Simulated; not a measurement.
# Mo2O8Cl2Fe2, PBE: a self-consistent calculation at fixed positions

Program: an electronic-structure code (development build), plane waves with its own PAW datasets. The cell is strained, with displaced atoms. It was generated, and needn't be a real material.

## Input

Lengths are in Å, energies in eV and positions fractional. Keys for the starting density, mixing and convergence are left out.

```yaml
crystal:
  lattice:
    - [6.833567, -0.025105, -0.014485]
    - [-0.025105, 6.817393, -0.009211]
    - [-0.011027, -0.007011, 5.204317]
  atoms:
    - { symbol: Mo, position: [0.750381, 0.246876, 0.002382] }
    - { symbol: Mo, position: [0.253229, 0.742101, 0.998836] }
    - { symbol: O, position: [0.23657, 0.965999, 0.189632] }
    - { symbol: O, position: [0.530772, 0.241677, 0.213073] }
    - { symbol: O, position: [0.256593, 0.554008, 0.212981] }
    - { symbol: O, position: [0.942573, 0.257132, 0.212908] }
    - { symbol: O, position: [0.744529, 0.041847, 0.785315] }
    - { symbol: O, position: [0.043277, 0.749896, 0.793754] }
    - { symbol: O, position: [0.746692, 0.461557, 0.789398] }
    - { symbol: O, position: [0.462338, 0.745893, 0.79667] }
    - { symbol: Cl, position: [0.244993, 0.243447, 0.716839] }
    - { symbol: Cl, position: [0.746542, 0.753936, 0.302544] }
    - { symbol: Fe, position: [0.24971, 0.249651, 0.278529] }
    - { symbol: Fe, position: [0.744567, 0.756896, 0.732861] }
kpoints:
  mp_grid: { grid: [3, 3, 4], shift: [0.5, 0.5, 0.5] }
magnetization:
  spin_polarized: false
scf:
  occupations: { method: fermi_dirac }
  lower_state_search: "off"
hamiltonian:
  pseudopotentials: { kind: paw }
  xc: pbe
basis:
  ecutwfc: 420
```

## Result

- Free energy: -25569.8195 eV per cell, -1826.4157 eV per atom (its zero depends on the PAW datasets)
- Energy extrapolated to zero smearing: -25569.5331 eV per cell
- Valence electrons: 122
- k-points at the start of the run: 18
- Spin: not polarised

Electrons near each atom are the smooth valence density's integral over a sphere (radii in Å: Mo 1.40, O 0.95, Cl 1.28, Fe 1.40). The spheres may overlap, only waves up to 11 Å⁻¹ are summed, and the values aren't ionic charges.

| Atom | Electrons |
|---|---|
| Mo 1 | 14.05 |
| Mo 2 | 14.35 |
| O 3 | 5.66 |
| O 4 | 5.63 |
| O 5 | 5.77 |
| O 6 | 5.75 |
| O 7 | 5.69 |
| O 8 | 5.67 |
| O 9 | 5.63 |
| O 10 | 5.71 |
| Cl 11 | 6.15 |
| Cl 12 | 6.16 |
| Fe 13 | 15.57 |
| Fe 14 | 15.74 |

Long-wave Fourier components of the smooth valence density, as its integral over the cell times exp(-iG·r), in electrons:

| h k l | d, Å | Re | Im |
|---|---|---|---|
| 1 0 0 | 6.833 | -1.03 | 0.25 |
| 0 1 0 | 6.817 | 0.79 | 0.26 |
| 0 0 1 | 5.204 | 26.0 | 0.36 |
| 1 -1 0 | 4.844 | 5.77 | 1.61 |
| 1 1 0 | 4.809 | -5.34 | 0.28 |
| 1 0 -1 | 4.149 | 30.4 | 0.00 |
| 0 1 -1 | 4.142 | 31.3 | 0.59 |
| 1 0 1 | 4.132 | -30.8 | -0.89 |
| 0 1 1 | 4.131 | -31.0 | 1.53 |
| 1 -1 -1 | 3.548 | -24.7 | -0.80 |
| 1 -1 1 | 3.544 | -26.5 | 0.45 |
| 1 1 -1 | 3.541 | 25.4 | 0.40 |
| 1 1 1 | 3.523 | 26.1 | -1.16 |
| 2 0 0 | 3.417 | -51.4 | -0.81 |

This state isn't known to be the ground state.
